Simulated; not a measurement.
# Ir2Os4, r2SCAN: a self-consistent calculation at fixed positions

Program: an electronic-structure code (development build), plane waves with its own PAW datasets. The cell is a known structure type with other elements put in, at an estimated volume. It was generated, and needn't be a real material.

## Input

Lengths are in Å, energies in eV and positions fractional. Keys for the starting density, mixing and convergence are left out.

```yaml
crystal:
  lattice:
    - [0.0, 3.497242, 3.497242]
    - [3.497242, 0.0, 3.497242]
    - [3.497242, 3.497242, 0.0]
  atoms:
    - { symbol: Ir, position: [0.0, 0.0, 0.0] }
    - { symbol: Ir, position: [0.25, 0.25, 0.25] }
    - { symbol: Os, position: [0.625, 0.625, 0.625] }
    - { symbol: Os, position: [0.125, 0.625, 0.625] }
    - { symbol: Os, position: [0.625, 0.625, 0.125] }
    - { symbol: Os, position: [0.625, 0.125, 0.625] }
kpoints:
  mp_grid: { grid: [5, 5, 5], shift: [0.0, 0.0, 0.0] }
magnetization:
  spin_polarized: false
scf:
  occupations: { method: fermi_dirac }
  lower_state_search: "off"
hamiltonian:
  pseudopotentials: { kind: paw }
  xc: r2scan
basis:
  ecutwfc: 500
```

## Result

- Free energy: -69482.0042 eV per cell, -11580.3340 eV per atom (its zero depends on the PAW datasets)
- Energy extrapolated to zero smearing: -69481.8648 eV per cell
- Valence electrons: 98
- k-points at the start of the run: 10
- Spin: not polarised

Electrons near each atom are the smooth valence density's integral over a sphere (radii in Å: Ir 1.40, Os 1.40). The spheres may overlap, only waves up to 11 Å⁻¹ are summed, and the values aren't ionic charges.

| Atom | Electrons |
|---|---|
| Ir 1 | 15.93 |
| Ir 2 | 15.93 |
| Os 3 | 15.57 |
| Os 4 | 15.57 |
| Os 5 | 15.57 |
| Os 6 | 15.57 |

Long-wave Fourier components of the smooth valence density, as its integral over the cell times exp(-iG·r), in electrons:

| h k l | d, Å | Re | Im |
|---|---|---|---|
| 0 1 0 | 4.038 | -3.80 | 3.80 |
| 1 0 0 | 4.038 | -3.80 | 3.80 |
| 1 1 1 | 4.038 | -3.80 | -3.80 |
| 0 0 1 | 4.038 | -3.80 | 3.80 |
| 0 1 -1 | 2.473 | 15.9 | 0.00 |
| 1 0 -1 | 2.473 | 15.9 | 0.00 |
| 1 2 1 | 2.473 | 15.9 | 0.00 |
| 1 -1 0 | 2.473 | 15.9 | 0.00 |
| 2 1 1 | 2.473 | 15.9 | 0.00 |
| 1 1 2 | 2.473 | 15.9 | 0.00 |
| 0 2 1 | 2.109 | 14.1 | 14.1 |
| 1 1 -1 | 2.109 | 14.1 | -14.1 |
| 1 2 0 | 2.109 | 14.1 | 14.1 |
| 1 -1 1 | 2.109 | 14.1 | -14.1 |

This state isn't known to be the ground state.
